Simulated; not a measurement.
# Sm3Pd3Tl3, PBE: a self-consistent calculation at fixed positions

Program: an electronic-structure code (development build), plane waves with its own PAW datasets. The cell is strained, with displaced atoms. It was generated, and needn't be a real material.

## Input

Lengths are in Å, energies in eV and positions fractional. Keys for the starting density, mixing and convergence are left out.

```yaml
crystal:
  lattice:
    - [7.845295, -0.339069, 0.074587]
    - [-4.21629, 6.836365, -0.181967]
    - [0.0368, -0.082423, 3.930523]
  atoms:
    - { symbol: Sm, position: [0.585491, 0.997394, 0.514664] }
    - { symbol: Sm, position: [0.415828, 0.404246, 0.482929] }
    - { symbol: Sm, position: [0.018825, 0.598298, 0.511628] }
    - { symbol: Pd, position: [0.004774, 0.004253, 0.495061] }
    - { symbol: Tl, position: [0.243885, 0.006605, 0.00674] }
    - { symbol: Tl, position: [0.734442, 0.740339, 0.007756] }
    - { symbol: Tl, position: [0.002364, 0.246899, 0.992009] }
    - { symbol: Pd, position: [0.32756, 0.670342, 0.000787] }
    - { symbol: Pd, position: [0.657828, 0.333407, 0.97714] }
kpoints:
  mp_grid: { grid: [3, 3, 5], shift: [0.5, 0.5, 0.5] }
magnetization:
  spin_polarized: false
scf:
  occupations: { method: fermi_dirac }
  lower_state_search: "off"
hamiltonian:
  pseudopotentials: { kind: paw }
  xc: pbe
basis:
  ecutwfc: 420
```

## Result

- Free energy: -79976.2568 eV per cell, -8886.2508 eV per atom (its zero depends on the PAW datasets)
- Energy extrapolated to zero smearing: -79975.0350 eV per cell
- Valence electrons: 141
- k-points at the start of the run: 23
- Spin: not polarised

Electrons near each atom are the smooth valence density's integral over a sphere (radii in Å: Sm 1.40, Pd 1.40, Tl 1.40). The spheres may overlap, only waves up to 11 Å⁻¹ are summed, and the values aren't ionic charges.

| Atom | Electrons |
|---|---|
| Sm 1 | 13.71 |
| Sm 2 | 13.74 |
| Sm 3 | 13.71 |
| Pd 4 | 17.44 |
| Tl 5 | 11.48 |
| Tl 6 | 11.44 |
| Tl 7 | 11.44 |
| Pd 8 | 17.33 |
| Pd 9 | 17.31 |

Long-wave Fourier components of the smooth valence density, as its integral over the cell times exp(-iG·r), in electrons:

| h k l | d, Å | Re | Im |
|---|---|---|---|
| 1 -1 0 | 7.011 | 2.47 | -0.93 |
| 0 1 0 | 6.644 | 2.28 | -0.33 |
| 1 0 0 | 6.499 | 0.27 | -2.98 |
| 1 -2 0 | 4.006 | 20.9 | 7.54 |
| 0 0 1 | 3.927 | 7.90 | 1.76 |
| 2 -1 0 | 3.911 | 17.2 | 0.59 |
| 1 1 0 | 3.719 | 19.8 | 3.43 |
| 2 -2 0 | 3.506 | 11.9 | -3.70 |
| 1 -1 1 | 3.481 | -9.07 | -4.10 |
| 0 1 -1 | 3.444 | -13.0 | 0.38 |
| 1 -1 -1 | 3.375 | -10.6 | 3.96 |
| 1 0 -1 | 3.372 | -8.88 | 0.73 |
| 1 0 1 | 3.351 | -13.7 | 0.45 |
| 0 2 0 | 3.322 | 7.86 | -2.04 |

This state isn't known to be the ground state.
